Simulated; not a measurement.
# O8Au2Ge2, r2SCAN: a self-consistent calculation at fixed positions

Program: an electronic-structure code (development build), plane waves with its own PAW datasets. The cell is a slab in vacuum. It was generated, and needn't be a real material.

## Input

Lengths are in Å, energies in eV and positions fractional. Keys for the starting density, mixing and convergence are left out.

```yaml
crystal:
  lattice:
    - [5.644076, 0.0, 0.0]
    - [2.783616, 5.161618, 0.0]
    - [0.0, 0.0, 20.79842908]
  atoms:
    - { symbol: O, position: [0.122426, 0.141917, 0.52863856] }
    - { symbol: O, position: [0.889527, 0.886364, 0.42815608] }
    - { symbol: Au, position: [0.247945, 0.289532, 0.59128237] }
    - { symbol: Au, position: [0.739644, 0.763193, 0.59131529] }
    - { symbol: O, position: [0.388175, 0.923209, 0.41055521] }
    - { symbol: O, position: [0.087051, 0.643727, 0.54557514] }
    - { symbol: O, position: [0.622465, 0.108488, 0.5488274] }
    - { symbol: O, position: [0.923138, 0.391866, 0.40868471] }
    - { symbol: O, position: [0.407515, 0.416491, 0.42074923] }
    - { symbol: O, position: [0.582112, 0.616981, 0.53564109] }
    - { symbol: Ge, position: [0.780772, 0.233211, 0.47621831] }
    - { symbol: Ge, position: [0.222666, 0.788184, 0.47735783] }
kpoints:
  mp_grid: { grid: [4, 4, 1], shift: [0.0, 0.5, 0.0] }
magnetization:
  spin_polarized: false
scf:
  occupations: { method: fermi_dirac }
  lower_state_search: "off"
hamiltonian:
  pseudopotentials: { kind: paw }
  xc: r2scan
efield:
  axis: 3
  dipole_correction: true
basis:
  ecutwfc: 500
```

## Result

- Free energy: -39453.5834 eV per cell, -3287.7986 eV per atom (its zero depends on the PAW datasets)
- Energy extrapolated to zero smearing: -39453.3629 eV per cell
- Valence electrons: 114
- k-points at the start of the run: 8
- Spin: not polarised

Electrons near each atom are the smooth valence density's integral over a sphere (radii in Å: O 0.95, Au 1.40, Ge 1.40). The spheres may overlap, only waves up to 11 Å⁻¹ are summed, and the values aren't ionic charges.

| Atom | Electrons |
|---|---|
| O 1 | 5.69 |
| O 2 | 5.44 |
| Au 3 | 18.06 |
| Au 4 | 18.11 |
| O 5 | 5.23 |
| O 6 | 5.66 |
| O 7 | 5.63 |
| O 8 | 5.22 |
| O 9 | 5.29 |
| O 10 | 5.60 |
| Ge 11 | 12.97 |
| Ge 12 | 13.14 |

Long-wave Fourier components of the smooth valence density, as its integral over the cell times exp(-iG·r), in electrons:

| h k l | d, Å | Re | Im |
|---|---|---|---|
| 0 0 1 | 20.798 | -103 | 10.2 |
| 0 0 2 | 10.399 | 72.6 | -16.2 |
| 0 0 3 | 6.933 | -34.3 | 16.0 |
| 0 0 4 | 5.200 | -0.15 | -10.2 |
| 0 1 0 | 5.162 | 1.73 | 0.33 |
| 0 1 1 | 5.010 | -2.96 | -2.13 |
| 0 1 -1 | 5.010 | -1.37 | 1.37 |
| 1 0 0 | 4.968 | 3.68 | -0.72 |
| 1 1 0 | 4.937 | -8.38 | 2.42 |
| 1 0 1 | 4.832 | -4.33 | -0.67 |
| 1 0 -1 | 4.832 | -3.22 | 1.95 |
| 1 1 1 | 4.803 | -0.59 | -21.1 |
| 1 1 -1 | 4.803 | 7.31 | 17.1 |
| 0 1 2 | 4.623 | 4.54 | 3.57 |

This state isn't known to be the ground state.
